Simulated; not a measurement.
# Ti2ZnFeSb2, PBE: a self-consistent calculation at fixed positions

Program: an electronic-structure code (development build), plane waves with its own PAW datasets. The cell is a crystal's, with a point defect. It was generated, and needn't be a real material.

## Input

Lengths are in Å, energies in eV and positions fractional. Keys for the starting density, mixing and convergence are left out.

```yaml
crystal:
  lattice:
    - [3.520585, -0.017607, -0.014661]
    - [-0.017607, 3.54581, 0.011273]
    - [-0.032527, 0.025011, 7.836843]
  atoms:
    - { symbol: Ti, position: [0.233896, 0.232561, 0.219479] }
    - { symbol: Ti, position: [0.745758, 0.717866, 0.758137] }
    - { symbol: Zn, position: [0.732561, 0.274628, 0.993265] }
    - { symbol: Fe, position: [0.206042, 0.755744, 0.987727] }
    - { symbol: Sb, position: [0.196705, 0.25058, 0.601613] }
    - { symbol: Sb, position: [0.693152, 0.768377, 0.392014] }
kpoints:
  mp_grid: { grid: [5, 5, 3], shift: [0.5, 0.0, 0.0] }
magnetization:
  spin_polarized: false
scf:
  occupations: { method: fermi_dirac, width: 0.0252 }
  lower_state_search: "off"
hamiltonian:
  pseudopotentials: { kind: paw }
  xc: pbe
basis:
  ecutwfc: 420
```

## Result

- Free energy: -25766.7493 eV per cell, -4294.4582 eV per atom (its zero depends on the PAW datasets)
- Energy extrapolated to zero smearing: -25766.7431 eV per cell
- Valence electrons: 82
- k-points at the start of the run: 38
- Spin: not polarised

Electrons near each atom are the smooth valence density's integral over a sphere (radii in Å: Ti 1.40, Zn 1.40, Fe 1.40, Sb 1.40). The spheres may overlap, only waves up to 11 Å⁻¹ are summed, and the values aren't ionic charges.

| Atom | Electrons |
|---|---|
| Ti 1 | 11.15 |
| Ti 2 | 11.25 |
| Zn 3 | 11.81 |
| Fe 4 | 15.91 |
| Sb 5 | 13.38 |
| Sb 6 | 13.36 |

Long-wave Fourier components of the smooth valence density, as its integral over the cell times exp(-iG·r), in electrons:

| h k l | d, Å | Re | Im |
|---|---|---|---|
| 0 0 1 | 7.837 | 7.46 | 1.40 |
| 0 0 2 | 3.918 | 10.9 | 0.62 |
| 0 1 0 | 3.546 | -0.61 | 3.27 |
| 1 0 0 | 3.520 | 2.82 | -2.91 |
| 0 1 1 | 3.238 | -5.89 | -0.68 |
| 0 1 -1 | 3.223 | 2.53 | 5.58 |
| 1 0 -1 | 3.221 | 6.45 | -6.72 |
| 1 0 1 | 3.201 | -1.39 | -0.37 |
| 0 1 2 | 2.637 | -19.3 | 2.28 |
| 1 0 -2 | 2.630 | 18.3 | 1.73 |
| 0 1 -2 | 2.621 | 19.2 | 1.29 |
| 0 0 3 | 2.612 | 19.6 | 2.80 |
| 1 0 2 | 2.608 | -14.7 | -8.41 |
| 1 -1 0 | 2.511 | 9.24 | -0.33 |

This state isn't known to be the ground state.
